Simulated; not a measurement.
# Cu2Bi4S8K2, PBE: a self-consistent calculation at fixed positions

Program: an electronic-structure code (development build), plane waves with its own PAW datasets. The cell is strained, with displaced atoms. It was generated, and needn't be a real material.

## Input

Lengths are in Å, energies in eV and positions fractional. Keys for the starting density, mixing and convergence are left out.

```yaml
crystal:
  lattice:
    - [4.109258, 0.172164, -0.0526]
    - [1.7603, -7.094167, 0.137274]
    - [0.186236, 0.338766, -13.670001]
  atoms:
    - { symbol: Cu, position: [0.217414, 0.697536, 0.510418] }
    - { symbol: Cu, position: [0.777928, 0.282076, 0.020027] }
    - { symbol: Bi, position: [0.425501, 0.229249, 0.814594] }
    - { symbol: Bi, position: [0.543963, 0.778043, 0.345336] }
    - { symbol: S, position: [0.334435, 0.507108, 0.364763] }
    - { symbol: S, position: [0.786704, 0.511582, 0.87558] }
    - { symbol: S, position: [0.23366, 0.472295, 0.616677] }
    - { symbol: S, position: [0.69265, 0.546205, 0.159519] }
    - { symbol: Bi, position: [0.731356, 0.713841, 0.698816] }
    - { symbol: Bi, position: [0.378814, 0.310601, 0.197365] }
    - { symbol: S, position: [0.046363, 0.964649, 0.77717] }
    - { symbol: S, position: [0.988977, 0.036698, 0.304896] }
    - { symbol: K, position: [0.103066, 0.713211, 0.014458] }
    - { symbol: K, position: [0.047737, 0.173837, 0.477002] }
    - { symbol: S, position: [0.340756, 0.149289, 0.986833] }
    - { symbol: S, position: [0.562167, 0.826176, 0.493557] }
kpoints:
  mp_grid: { grid: [5, 3, 2], shift: [0.5, 0.0, 0.0] }
magnetization:
  spin_polarized: false
scf:
  occupations: { method: fermi_dirac, width: 0.0902 }
  lower_state_search: "off"
hamiltonian:
  pseudopotentials: { kind: paw }
  xc: pbe
basis:
  ecutwfc: 420
```

## Result

- Free energy: -73130.1605 eV per cell, -4570.6350 eV per atom (its zero depends on the PAW datasets)
- Energy extrapolated to zero smearing: -73130.1565 eV per cell
- Valence electrons: 164
- k-points at the start of the run: 16
- Spin: not polarised

Electrons near each atom are the smooth valence density's integral over a sphere (radii in Å: Cu 1.40, Bi 1.40, S 1.32, K 1.40). The spheres may overlap, only waves up to 11 Å⁻¹ are summed, and the values aren't ionic charges.

| Atom | Electrons |
|---|---|
| Cu 1 | 19.33 |
| Cu 2 | 18.54 |
| Bi 3 | 12.66 |
| Bi 4 | 13.31 |
| S 5 | 5.53 |
| S 6 | 5.24 |
| S 7 | 5.33 |
| S 8 | 5.38 |
| Bi 9 | 12.64 |
| Bi 10 | 12.71 |
| S 11 | 5.26 |
| S 12 | 5.29 |
| K 13 | 7.85 |
| K 14 | 7.95 |
| S 15 | 5.42 |
| S 16 | 6.35 |

Long-wave Fourier components of the smooth valence density, as its integral over the cell times exp(-iG·r), in electrons:

| h k l | d, Å | Re | Im |
|---|---|---|---|
| 0 0 1 | 13.656 | -4.26 | -2.60 |
| 0 1 0 | 7.156 | -16.3 | 2.16 |
| 0 0 2 | 6.828 | 15.2 | 6.62 |
| 0 1 -1 | 6.462 | 0.94 | -48.4 |
| 0 1 1 | 6.222 | -8.04 | -43.3 |
| 0 1 -2 | 5.057 | -3.92 | -11.0 |
| 0 1 2 | 4.830 | -5.38 | 17.1 |
| 0 0 3 | 4.552 | 0.21 | -11.3 |
| 1 0 0 | 4.028 | -10.1 | -6.71 |
| 0 1 -3 | 3.923 | 0.04 | 12.7 |
| 1 0 1 | 3.902 | -4.69 | 32.8 |
| 1 1 0 | 3.857 | 10.7 | 2.63 |
| 1 0 -1 | 3.826 | 4.88 | 18.1 |
| 0 1 3 | 3.763 | 4.79 | -0.04 |

This state isn't known to be the ground state.
